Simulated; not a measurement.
# AuOK3, a composed functional: a self-consistent calculation at fixed positions

Program: an electronic-structure code (development build), plane waves with its own PAW datasets. The cell is strained, with displaced atoms. It was generated, and needn't be a real material.

## Input

Lengths are in Å, energies in eV and positions fractional. Keys for the starting density, mixing and convergence are left out.

```yaml
crystal:
  lattice:
    - [5.242192, 0.01409, -0.100546]
    - [0.01409, 5.197469, -0.041278]
    - [-0.100546, -0.041278, 5.259027]
  atoms:
    - { symbol: Au, position: [0.005823, 0.007611, 0.006305] }
    - { symbol: O, position: [0.493953, 0.520556, 0.519411] }
    - { symbol: K, position: [0.474781, 0.501843, 0.008411] }
    - { symbol: K, position: [0.013892, 0.477204, 0.479263] }
    - { symbol: K, position: [0.514236, 0.021236, 0.488319] }
kpoints:
  mp_grid: { grid: [4, 4, 4], shift: [0.5, 0.0, 0.5] }
magnetization:
  spin_polarized: false
scf:
  occupations: { method: fermi_dirac }
  lower_state_search: "off"
hamiltonian:
  pseudopotentials: { kind: paw }
  xc: { exchange: { slater: 0.62, pbe: 0.38 }, correlation: lyp }
basis:
  ecutwfc: 420
```

## Result

- Free energy: -17959.6233 eV per cell, -3591.9247 eV per atom (its zero depends on the PAW datasets)
- Energy extrapolated to zero smearing: -17959.6191 eV per cell
- Valence electrons: 52
- k-points at the start of the run: 32
- Spin: not polarised

Electrons near each atom are the smooth valence density's integral over a sphere (radii in Å: Au 1.40, O 0.95, K 1.40). The spheres may overlap, only waves up to 11 Å⁻¹ are summed, and the values aren't ionic charges.

| Atom | Electrons |
|---|---|
| Au 1 | 17.72 |
| O 2 | 5.49 |
| K 3 | 7.87 |
| K 4 | 7.88 |
| K 5 | 7.88 |

Long-wave Fourier components of the smooth valence density, as the integral over the cell of the density times exp(-iG·r), in electrons:

| h k l | d, Å | Re | Im |
|---|---|---|---|
| 0 0 1 | 5.256 | 3.26 | -1.76 |
| 1 0 0 | 5.239 | 3.24 | -1.92 |
| 0 1 0 | 5.197 | 3.18 | -1.89 |
| 1 0 -1 | 3.784 | 13.4 | -0.06 |
| 0 1 -1 | 3.725 | 13.3 | 0.90 |
| 1 1 0 | 3.699 | 13.1 | 0.18 |
| 1 -1 0 | 3.681 | 13.1 | 3.12 |
| 0 1 1 | 3.667 | 12.6 | -0.19 |
| 1 0 1 | 3.642 | 13.0 | -2.47 |
| 1 1 -1 | 3.081 | 22.5 | -1.54 |
| 1 -1 -1 | 3.037 | 22.3 | -1.51 |
| 1 -1 1 | 2.993 | 22.2 | 0.14 |
| 1 1 1 | 2.972 | 22.0 | 0.15 |
| 0 0 2 | 2.628 | 27.2 | -0.48 |

This state isn't known to be the ground state.
